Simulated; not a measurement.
# Si4Mn2Tb2, PBE: a self-consistent calculation at fixed positions

Program: an electronic-structure code (development build), plane waves with its own PAW datasets. The cell is a known structure type with other elements put in, then strained and with its atoms displaced. It was generated, and needn't be a real material.

## Input

Lengths are in Å, energies in eV and positions fractional. Keys for the starting density, mixing and convergence are left out.

```yaml
crystal:
  lattice:
    - [4.224686, -0.037078, -0.082368]
    - [2.18617, -8.362125, -0.150012]
    - [0.080828, -0.053634, -3.987848]
  atoms:
    - { symbol: Si, position: [0.445572, 0.100683, 0.775528] }
    - { symbol: Si, position: [0.548702, 0.900907, 0.206385] }
    - { symbol: Si, position: [0.744171, 0.49083, 0.71585] }
    - { symbol: Si, position: [0.261455, 0.488761, 0.229367] }
    - { symbol: Mn, position: [0.321721, 0.355183, 0.739599] }
    - { symbol: Mn, position: [0.705742, 0.623263, 0.250394] }
    - { symbol: Tb, position: [0.125361, 0.770238, 0.770402] }
    - { symbol: Tb, position: [0.891642, 0.21234, 0.22565] }
kpoints:
  mp_grid: { grid: [5, 2, 5], shift: [0.5, 0.5, 0.0] }
magnetization:
  spin_polarized: false
scf:
  occupations: { method: fermi_dirac }
  lower_state_search: "off"
hamiltonian:
  pseudopotentials: { kind: paw }
  xc: pbe
basis:
  ecutwfc: 420
```

## Result

- Free energy: -30221.1842 eV per cell, -3777.6480 eV per atom (its zero depends on the PAW datasets)
- Energy extrapolated to zero smearing: -30220.3170 eV per cell
- Valence electrons: 84
- k-points at the start of the run: 25
- Spin: not polarised

Electrons near each atom are the smooth valence density's integral over a sphere (radii in Å: Si 1.40, Mn 1.40, Tb 1.40). The spheres may overlap, only waves up to 11 Å⁻¹ are summed, and the values aren't ionic charges.

| Atom | Electrons |
|---|---|
| Si 1 | 3.60 |
| Si 2 | 3.41 |
| Si 3 | 3.84 |
| Si 4 | 3.79 |
| Mn 5 | 15.22 |
| Mn 6 | 15.10 |
| Tb 7 | 16.88 |
| Tb 8 | 16.90 |

Long-wave Fourier components of the smooth valence density, as its integral over the cell times exp(-iG·r), in electrons:

| h k l | d, Å | Re | Im |
|---|---|---|---|
| 0 1 0 | 8.341 | -13.9 | -1.41 |
| 0 2 0 | 4.170 | -24.0 | -2.79 |
| 1 1 0 | 4.109 | 7.51 | 0.20 |
| 1 0 0 | 4.076 | 8.15 | -0.44 |
| 0 0 1 | 3.985 | 3.85 | 0.04 |
| 0 1 1 | 3.632 | -4.56 | 0.23 |
| 0 1 -1 | 3.559 | 8.32 | 0.56 |
| 1 2 0 | 3.390 | 8.36 | 0.40 |
| 1 -1 0 | 3.335 | 6.06 | -1.86 |
| 1 1 1 | 2.927 | -28.2 | 0.05 |
| 0 2 1 | 2.919 | -29.0 | -4.65 |
| 1 0 1 | 2.896 | 34.9 | -2.17 |
| 0 2 -1 | 2.844 | 23.2 | 2.75 |
| 1 0 -1 | 2.805 | -29.7 | 2.66 |

This state isn't known to be the ground state.
